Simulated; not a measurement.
# Al6Be6O24, r2SCAN: a self-consistent calculation at fixed positions

Program: an electronic-structure code (development build), plane waves with its own PAW datasets. The cell is a slab in vacuum. It was generated, and needn't be a real material.

## Input

Lengths are in Å, energies in eV and positions fractional. Keys for the starting density, mixing and convergence are left out.

```yaml
crystal:
  lattice:
    - [4.539448, 0.0, 0.0]
    - [0.203138, -5.113923, 0.0]
    - [0.0, 0.0, 30.71649382]
  atoms:
    - { symbol: Al, position: [0.51805, 0.300881, 0.28189117] }
    - { symbol: Al, position: [0.531267, 0.765849, 0.43615515] }
    - { symbol: Al, position: [0.541254, 0.231988, 0.59152858] }
    - { symbol: Al, position: [0.493655, 0.997933, 0.35688964] }
    - { symbol: Al, position: [0.503076, 0.465752, 0.51087256] }
    - { symbol: Al, position: [0.520959, 0.932037, 0.66537489] }
    - { symbol: Be, position: [0.004363, 0.505919, 0.36099596] }
    - { symbol: Be, position: [0.027814, 0.966923, 0.51632748] }
    - { symbol: Be, position: [0.02458, 0.433964, 0.66972578] }
    - { symbol: Be, position: [0.003529, 0.79847, 0.27672429] }
    - { symbol: Be, position: [0.026844, 0.258284, 0.43235627] }
    - { symbol: Be, position: [0.032793, 0.722362, 0.58633376] }
    - { symbol: O, position: [0.703807, 0.008568, 0.303922] }
    - { symbol: O, position: [0.72279, 0.47056, 0.45728149] }
    - { symbol: O, position: [0.734469, 0.941963, 0.61231098] }
    - { symbol: O, position: [0.310363, 0.029807, 0.41115928] }
    - { symbol: O, position: [0.326297, 0.495378, 0.5658231] }
    - { symbol: O, position: [0.332546, 0.964055, 0.7202408] }
    - { symbol: O, position: [0.314408, 0.301634, 0.33511967] }
    - { symbol: O, position: [0.322564, 0.756459, 0.48994575] }
    - { symbol: O, position: [0.332074, 0.22766, 0.64423924] }
    - { symbol: O, position: [0.703198, 0.739573, 0.3814779] }
    - { symbol: O, position: [0.724291, 0.193043, 0.53592433] }
    - { symbol: O, position: [0.741997, 0.660155, 0.69088628] }
    - { symbol: O, position: [0.235927, 0.545448, 0.41472524] }
    - { symbol: O, position: [0.248001, 0.01591, 0.56869341] }
    - { symbol: O, position: [0.267133, 0.476774, 0.72327571] }
    - { symbol: O, position: [0.781884, 0.219385, 0.37857265] }
    - { symbol: O, position: [0.798695, 0.686701, 0.53262778] }
    - { symbol: O, position: [0.809329, 0.141987, 0.68924888] }
    - { symbol: O, position: [0.807601, 0.505458, 0.30470305] }
    - { symbol: O, position: [0.820673, 0.976591, 0.4588397] }
    - { symbol: O, position: [0.828681, 0.440884, 0.61318675] }
    - { symbol: O, position: [0.210752, 0.795607, 0.33537588] }
    - { symbol: O, position: [0.220818, 0.255288, 0.48879049] }
    - { symbol: O, position: [0.235105, 0.723157, 0.64356611] }
kpoints:
  mp_grid: { grid: [4, 4, 1], shift: [0.0, 0.0, 0.0] }
magnetization:
  spin_polarized: false
scf:
  occupations: { method: fermi_dirac }
  lower_state_search: "off"
hamiltonian:
  pseudopotentials: { kind: paw }
  xc: r2scan
efield:
  axis: 3
  dipole_correction: true
basis:
  ecutwfc: 500
```

## Result

- Free energy: -17423.6131 eV per cell, -483.9893 eV per atom (its zero depends on the PAW datasets)
- Energy extrapolated to zero smearing: -17422.9981 eV per cell
- Valence electrons: 174
- k-points at the start of the run: 10
- Spin: not polarised

Electrons near each atom are the smooth valence density's integral over a sphere (radii in Å: Al 1.40, Be 1.31, O 0.95). The spheres may overlap, only waves up to 11 Å⁻¹ are summed, and the values aren't ionic charges.

| Atom | Electrons |
|---|---|
| Al 1 | 2.94 |
| Al 2 | 4.32 |
| Al 3 | 4.41 |
| Al 4 | 4.59 |
| Al 5 | 4.34 |
| Al 6 | 4.27 |
| Be 7 | 2.33 |
| Be 8 | 2.47 |
| Be 9 | 2.37 |
| Be 10 | 1.49 |
| Be 11 | 2.50 |
| Be 12 | 2.38 |
| O 13 | 5.71 |
| O 14 | 5.63 |
| O 15 | 5.66 |
| O 16 | 5.69 |
| O 17 | 5.69 |
| O 18 | 5.22 |
| O 19 | 5.68 |
| O 20 | 5.67 |
| O 21 | 5.65 |
| O 22 | 5.71 |
| O 23 | 5.64 |
| O 24 | 5.41 |
| O 25 | 5.52 |
| O 26 | 5.52 |
| O 27 | 5.12 |
| O 28 | 5.52 |
| O 29 | 5.51 |
| O 30 | 5.38 |
| O 31 | 5.59 |
| O 32 | 5.51 |
| O 33 | 5.54 |
| O 34 | 5.58 |
| O 35 | 5.54 |
| O 36 | 5.52 |

Long-wave Fourier components of the smooth valence density, as its integral over the cell times exp(-iG·r), in electrons:

| h k l | d, Å | Re | Im |
|---|---|---|---|
| 0 0 1 | 30.716 | -118 | 4.36 |
| 0 0 2 | 15.358 | 13.5 | -0.50 |
| 0 0 3 | 10.239 | 36.2 | -5.00 |
| 0 0 4 | 7.679 | -12.7 | 1.82 |
| 0 0 5 | 6.143 | -18.4 | 5.13 |
| 0 0 6 | 5.119 | 12.0 | -2.94 |
| 0 1 0 | 5.114 | 1.08 | 0.01 |
| 0 1 1 | 5.045 | -0.84 | 0.13 |
| 0 1 -1 | 5.045 | -0.26 | 0.15 |
| 0 1 2 | 4.852 | -2.06 | -0.14 |
| 0 1 -2 | 4.852 | 0.23 | -0.49 |
| 0 1 3 | 4.575 | 5.42 | -0.53 |
| 0 1 -3 | 4.575 | -0.62 | 0.66 |
| 1 0 0 | 4.536 | -7.79 | 1.26 |

This state isn't known to be the ground state.
